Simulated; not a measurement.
# Pt2S4Cl4Mg2, a composed functional: a self-consistent calculation at fixed positions

Program: an electronic-structure code (development build), plane waves with its own PAW datasets. The cell is a stack of two films. It was generated, and needn't be a real material.

## Input

Lengths are in Å, energies in eV and positions fractional. Keys for the starting density, mixing and convergence are left out.

```yaml
crystal:
  lattice:
    - [3.405207, 0.033607, -0.031399]
    - [1.673498, -2.870164, -0.017631]
    - [-0.197764, 0.014046, 22.485382]
  atoms:
    - { symbol: Pt, position: [0.687354, 0.177859, 0.108094] }
    - { symbol: Pt, position: [0.688034, 0.184615, 0.328515] }
    - { symbol: S, position: [0.994293, 0.518651, 0.166372] }
    - { symbol: S, position: [0.978926, 0.541025, 0.387578] }
    - { symbol: S, position: [0.317395, 0.878631, 0.056289] }
    - { symbol: S, position: [0.323255, 0.879685, 0.27748] }
    - { symbol: Cl, position: [0.942996, 0.527181, 0.537361] }
    - { symbol: Cl, position: [0.588906, 0.218133, 0.805565] }
    - { symbol: Cl, position: [0.258388, 0.895525, 0.634936] }
    - { symbol: Cl, position: [0.921043, 0.552618, 0.898614] }
    - { symbol: Mg, position: [0.611004, 0.209166, 0.58932] }
    - { symbol: Mg, position: [0.263369, 0.872502, 0.851021] }
kpoints:
  mp_grid: { grid: [6, 6, 1], shift: [0.0, 0.5, 0.0] }
magnetization:
  spin_polarized: false
scf:
  occupations: { method: fermi_dirac }
  lower_state_search: "off"
hamiltonian:
  pseudopotentials: { kind: paw }
  xc: { exchange: { b88: 0.39, rpw86: 0.61 }, correlation: lda }
basis:
  ecutwfc: 420
```

## Result

- Free energy: -37396.8964 eV per cell, -3116.4080 eV per atom (its zero depends on the PAW datasets)
- Energy extrapolated to zero smearing: -37396.8952 eV per cell
- Valence electrons: 108
- k-points at the start of the run: 18
- Spin: not polarised

Electrons near each atom are the smooth valence density's integral over a sphere (radii in Å: Pt 1.40, S 1.32, Cl 1.28, Mg 1.40). The spheres may overlap, only waves up to 11 Å⁻¹ are summed, and the values aren't ionic charges.

| Atom | Electrons |
|---|---|
| Pt 1 | 17.64 |
| Pt 2 | 17.64 |
| S 3 | 5.64 |
| S 4 | 5.60 |
| S 5 | 5.78 |
| S 6 | 5.82 |
| Cl 7 | 6.51 |
| Cl 8 | 6.57 |
| Cl 9 | 6.56 |
| Cl 10 | 6.55 |
| Mg 11 | 10.10 |
| Mg 12 | 10.24 |

Long-wave Fourier components of the smooth valence density, as its integral over the cell times exp(-iG·r), in electrons:

| h k l | d, Å | Re | Im |
|---|---|---|---|
| 0 0 1 | 22.483 | 2.53 | -13.0 |
| 0 0 2 | 11.241 | -5.51 | -1.99 |
| 0 0 3 | 7.494 | -3.21 | 4.86 |
| 0 0 4 | 5.621 | -41.0 | -39.9 |
| 0 0 5 | 4.497 | -12.7 | 6.51 |
| 0 0 6 | 3.747 | 2.92 | 7.24 |
| 0 0 7 | 3.212 | 3.81 | -1.38 |
| 1 0 0 | 2.958 | -8.04 | 14.3 |
| 1 0 -1 | 2.939 | -15.0 | -4.03 |
| 1 0 1 | 2.928 | 14.8 | -3.88 |
| 1 1 0 | 2.907 | 14.9 | 11.4 |
| 1 1 -1 | 2.889 | -6.08 | -1.82 |
| 0 1 0 | 2.886 | 10.9 | -15.9 |
| 1 1 1 | 2.877 | 12.3 | -7.68 |

This state isn't known to be the ground state.
